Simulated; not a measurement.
# Na5SCoO2, LDA: a self-consistent calculation at fixed positions

Program: an electronic-structure code (development build), plane waves with its own PAW datasets. The cell is a slab in vacuum. It was generated, and needn't be a real material.

## Input

Lengths are in Å, energies in eV and positions fractional. Keys for the starting density, mixing and convergence are left out.

```yaml
crystal:
  lattice:
    - [4.468106, 0.0, 0.0]
    - [0.015325, 7.81937, 0.0]
    - [0.0, 0.0, 19.3180684]
  atoms:
    - { symbol: Na, position: [0.005772, 0.50165, 0.4427259] }
    - { symbol: S, position: [0.510324, 0.494845, 0.55999742] }
    - { symbol: Na, position: [0.490115, 0.249634, 0.44499768] }
    - { symbol: Na, position: [0.985095, 0.250622, 0.55857245] }
    - { symbol: Na, position: [0.510753, 0.747674, 0.44524958] }
    - { symbol: Na, position: [0.014736, 0.74387, 0.55496548] }
    - { symbol: Co, position: [0.00525, 0.995692, 0.44440746] }
    - { symbol: O, position: [0.004208, 0.209225, 0.44602403] }
    - { symbol: O, position: [0.994402, 0.775472, 0.44000258] }
kpoints:
  mp_grid: { grid: [4, 3, 1], shift: [0.0, 0.0, 0.0] }
magnetization:
  spin_polarized: true
scf:
  occupations: { method: fermi_dirac }
hamiltonian:
  pseudopotentials: { kind: paw }
  xc: lda
efield:
  axis: 3
  dipole_correction: true
basis:
  ecutwfc: 420
```

## Result

- Free energy: -14378.2353 eV per cell, -1597.5817 eV per atom (its zero depends on the PAW datasets)
- Energy extrapolated to zero smearing: -14378.2124 eV per cell
- Valence electrons: 80
- k-points at the start of the run: 7
- Spin: collinear
- Total spin moment of the cell: about 2.1 μB

Electrons near each atom are the smooth valence density's integral over a sphere (radii in Å: Na 1.40, S 1.32, Co 1.39, O 0.95). The spheres may overlap, only waves up to 11 Å⁻¹ are summed, and the values aren't ionic charges. The spin moments are the program's own, from other spheres that don't overlap.

| Atom | Electrons | Spin moment, μB |
|---|---|---|
| Na 1 | 8.46 | 0.00 |
| S 2 | 5.17 | 0.00 |
| Na 3 | 8.43 | 0.00 |
| Na 4 | 8.34 | 0.00 |
| Na 5 | 8.44 | 0.00 |
| Na 6 | 8.33 | 0.00 |
| Co 7 | 17.77 | 1.55 |
| O 8 | 5.72 | 0.16 |
| O 9 | 5.69 | 0.15 |

Long-wave Fourier components of the smooth valence density, as its integral over the cell times exp(-iG·r), in electrons:

| h k l | d, Å | Re | Im |
|---|---|---|---|
| 0 0 1 | 19.318 | -74.3 | -10.7 |
| 0 0 2 | 9.659 | 58.5 | 19.8 |
| 0 1 0 | 7.819 | 4.20 | 0.48 |
| 0 1 1 | 7.248 | -3.37 | -6.20 |
| 0 1 -1 | 7.248 | -4.72 | 5.32 |
| 0 0 3 | 6.439 | -36.0 | -26.0 |
| 0 1 2 | 6.077 | 2.44 | 10.6 |
| 0 1 -2 | 6.077 | 4.69 | -9.96 |
| 0 1 3 | 4.971 | -1.49 | -12.9 |
| 0 1 -3 | 4.971 | -3.92 | 12.6 |
| 0 0 4 | 4.830 | 11.0 | 28.6 |
| 1 0 0 | 4.468 | 28.6 | -0.37 |
| 1 0 1 | 4.353 | -27.0 | -2.47 |
| 1 0 -1 | 4.353 | -26.4 | 3.20 |

This state isn't known to be the ground state.
